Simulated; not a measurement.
# Nb3Mn3Sn3, PBE: a self-consistent calculation at fixed positions

Program: an electronic-structure code (development build), plane waves with its own PAW datasets. The cell is a known structure type with other elements put in, at an estimated volume. It was generated, and needn't be a real material.

## Input

Lengths are in Å, energies in eV and positions fractional. Keys for the starting density, mixing and convergence are left out.

```yaml
crystal:
  lattice:
    - [6.951866, 0.0, 0.0]
    - [-3.475933, 6.020496, 0.0]
    - [0.0, 0.0, 3.859667]
  atoms:
    - { symbol: Nb, position: [0.582, 0.0, 0.5] }
    - { symbol: Nb, position: [0.418, 0.418, 0.5] }
    - { symbol: Nb, position: [0.0, 0.582, 0.5] }
    - { symbol: Mn, position: [0.252, 0.0, 0.0] }
    - { symbol: Mn, position: [0.748, 0.748, 0.0] }
    - { symbol: Mn, position: [0.0, 0.252, 0.0] }
    - { symbol: Sn, position: [0.3333, 0.6667, 0.0] }
    - { symbol: Sn, position: [0.6667, 0.3333, 0.0] }
    - { symbol: Sn, position: [0.0, 0.0, 0.5] }
kpoints:
  mp_grid: { grid: [3, 3, 5], shift: [0.0, 0.0, 0.5] }
magnetization:
  spin_polarized: false
scf:
  occupations: { method: fermi_dirac }
  lower_state_search: "off"
hamiltonian:
  pseudopotentials: { kind: paw }
  xc: pbe
basis:
  ecutwfc: 420
```

## Result

- Free energy: -43423.7960 eV per cell, -4824.8662 eV per atom (its zero depends on the PAW datasets)
- Energy extrapolated to zero smearing: -43423.6108 eV per cell
- Valence electrons: 126
- k-points at the start of the run: 12
- Spin: not polarised

Electrons near each atom are the smooth valence density's integral over a sphere (radii in Å: Nb 1.40, Mn 1.40, Sn 1.40). The spheres may overlap, only waves up to 11 Å⁻¹ are summed, and the values aren't ionic charges.

| Atom | Electrons |
|---|---|
| Nb 1 | 11.17 |
| Nb 2 | 11.17 |
| Nb 3 | 11.17 |
| Mn 4 | 14.52 |
| Mn 5 | 14.52 |
| Mn 6 | 14.52 |
| Sn 7 | 12.69 |
| Sn 8 | 12.69 |
| Sn 9 | 12.68 |

Long-wave Fourier components of the smooth valence density, as its integral over the cell times exp(-iG·r), in electrons:

| h k l | d, Å | Re | Im |
|---|---|---|---|
| 0 1 0 | 6.021 | 5.22 | 0.00 |
| 1 0 0 | 6.021 | 5.22 | 0.00 |
| 1 -1 0 | 6.021 | 5.21 | 0.00 |
| 0 0 1 | 3.860 | 19.9 | 0.00 |
| 1 1 0 | 3.476 | 6.29 | -8.58 |
| 1 -2 0 | 3.476 | 6.29 | -8.58 |
| 2 -1 0 | 3.476 | 6.29 | 8.58 |
| 0 1 1 | 3.249 | -1.36 | 0.00 |
| 0 1 -1 | 3.249 | -1.36 | 0.00 |
| 1 0 1 | 3.249 | -1.36 | 0.00 |
| 1 0 -1 | 3.249 | -1.36 | 0.00 |
| 1 -1 1 | 3.249 | -1.37 | 0.00 |
| 1 -1 -1 | 3.249 | -1.37 | 0.00 |
| 0 2 0 | 3.010 | 3.23 | 0.00 |

This state isn't known to be the ground state.
